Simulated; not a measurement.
# Os4S8, a composed functional: a self-consistent calculation at fixed positions

Program: an electronic-structure code (development build), plane waves with its own PAW datasets. The cell is strained, with displaced atoms. It was generated, and needn't be a real material.

## Input

Lengths are in Å, energies in eV and positions fractional. Keys for the starting density, mixing and convergence are left out.

```yaml
crystal:
  lattice:
    - [5.665333, -0.110568, -0.022071]
    - [-0.110568, 5.836388, -0.028077]
    - [-0.022071, -0.028077, 5.833511]
  atoms:
    - { symbol: Os, position: [0.987634, 0.011069, 0.982304] }
    - { symbol: Os, position: [0.485619, 0.009156, 0.467322] }
    - { symbol: Os, position: [0.480569, 0.502991, 0.021273] }
    - { symbol: Os, position: [0.002953, 0.502443, 0.45684] }
    - { symbol: S, position: [0.351332, 0.406986, 0.427603] }
    - { symbol: S, position: [0.091928, 0.562137, 0.859781] }
    - { symbol: S, position: [0.900901, 0.147779, 0.595108] }
    - { symbol: S, position: [0.609329, 0.905659, 0.115133] }
    - { symbol: S, position: [0.617311, 0.643931, 0.580539] }
    - { symbol: S, position: [0.88316, 0.432628, 0.131625] }
    - { symbol: S, position: [0.092513, 0.901174, 0.406407] }
    - { symbol: S, position: [0.381044, 0.095423, 0.878158] }
kpoints:
  mp_grid: { grid: [3, 3, 3], shift: [0.5, 0.5, 0.5] }
magnetization:
  spin_polarized: false
scf:
  occupations: { method: fermi_dirac }
  lower_state_search: "off"
hamiltonian:
  pseudopotentials: { kind: paw }
  xc: { exchange: pbe, correlation: lyp }
basis:
  ecutwfc: 420
```

## Result

- Free energy: -52706.3645 eV per cell, -4392.1970 eV per atom (its zero depends on the PAW datasets)
- Energy extrapolated to zero smearing: -52706.3541 eV per cell
- Valence electrons: 112
- k-points at the start of the run: 14
- Spin: not polarised

Electrons near each atom are the smooth valence density's integral over a sphere (radii in Å: Os 1.40, S 1.32). The spheres may overlap, only waves up to 11 Å⁻¹ are summed, and the values aren't ionic charges.

| Atom | Electrons |
|---|---|
| Os 1 | 14.82 |
| Os 2 | 15.07 |
| Os 3 | 14.77 |
| Os 4 | 15.76 |
| S 5 | 5.90 |
| S 6 | 5.59 |
| S 7 | 5.67 |
| S 8 | 5.73 |
| S 9 | 5.51 |
| S 10 | 6.02 |
| S 11 | 5.68 |
| S 12 | 5.56 |

Long-wave Fourier components of the smooth valence density, as the integral over the cell of the density times exp(-iG·r), in electrons:

| h k l | d, Å | Re | Im |
|---|---|---|---|
| 0 0 1 | 5.833 | -2.30 | -6.19 |
| 0 1 0 | 5.833 | -1.03 | -1.36 |
| 1 0 0 | 5.662 | 1.82 | -2.19 |
| 0 1 -1 | 4.145 | -0.85 | -3.67 |
| 1 -1 0 | 4.143 | -0.64 | 3.36 |
| 0 1 1 | 4.104 | 1.52 | 3.12 |
| 1 0 -1 | 4.079 | -2.01 | -0.60 |
| 1 0 1 | 4.047 | 0.56 | 3.53 |
| 1 1 0 | 3.987 | -3.79 | -0.22 |
| 1 -1 1 | 3.380 | 28.0 | 6.66 |
| 1 -1 -1 | 3.376 | 28.8 | -1.59 |
| 1 1 -1 | 3.311 | 28.2 | -2.43 |
| 1 1 1 | 3.273 | 28.0 | 5.03 |
| 0 0 2 | 2.917 | 37.1 | 7.65 |

This state isn't known to be the ground state.
